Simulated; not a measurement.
# P, r2SCAN: a self-consistent calculation at fixed positions

Program: an electronic-structure code (development build), plane waves with its own PAW datasets. The system is an isolated atom, molecule or cluster in a periodic box.

## Input

Lengths are in Å, energies in eV and positions fractional. Keys for the starting density, mixing and convergence are left out.

```yaml
crystal:
  lattice:
    - [7.891155, 0.0, 0.0]
    - [0.0, 8.012143, 0.0]
    - [0.0, 0.0, 7.768855]
  atoms:
    - { symbol: P, position: [0.5, 0.5, 0.5], spin: 3.0 }
kpoints:
  mp_grid: { grid: [1, 1, 1], shift: [0.0, 0.0, 0.0] }
magnetization:
  spin_polarized: true
scf:
  occupations: { method: fermi_dirac }
hamiltonian:
  pseudopotentials: { kind: paw }
  xc: r2scan
basis:
  ecutwfc: 500
```

## Result

- Free energy: -755.7709 eV per cell, -755.7709 eV per atom (its zero depends on the PAW datasets)
- Energy extrapolated to zero smearing: -755.7709 eV per cell
- Valence electrons: 5
- k-points at the start of the run: 1
- Spin: collinear
- Total spin moment of the cell: about 3.0 μB

Electrons near each atom are the smooth valence density's integral over a sphere (radii in Å: P 1.39). The spheres may overlap, only waves up to 11 Å⁻¹ are summed, and the values aren't ionic charges. The spin moments are the program's own, from other spheres that don't overlap.

| Atom | Electrons | Spin moment, μB |
|---|---|---|
| P 1 | 3.74 | 3.00 |

Long-wave Fourier components of the smooth valence density, as its integral over the cell times exp(-iG·r), in electrons:

| h k l | d, Å | Re | Im |
|---|---|---|---|
| 0 1 0 | 8.012 | -4.27 | 0.00 |
| 1 0 0 | 7.891 | -4.25 | 0.00 |
| 0 0 1 | 7.769 | -4.23 | 0.00 |
| 1 1 0 | 5.622 | 3.64 | 0.00 |
| 1 -1 0 | 5.622 | 3.64 | 0.00 |
| 0 1 1 | 5.577 | 3.63 | 0.00 |
| 0 1 -1 | 5.577 | 3.63 | 0.00 |
| 1 0 1 | 5.536 | 3.61 | 0.00 |
| 1 0 -1 | 5.536 | 3.61 | 0.00 |
| 1 1 1 | 4.555 | -3.10 | 0.00 |
| 1 1 -1 | 4.555 | -3.10 | 0.00 |
| 1 -1 1 | 4.555 | -3.10 | 0.00 |
| 1 -1 -1 | 4.555 | -3.10 | 0.00 |
| 0 2 0 | 4.006 | 2.69 | 0.00 |

This state isn't known to be the ground state.
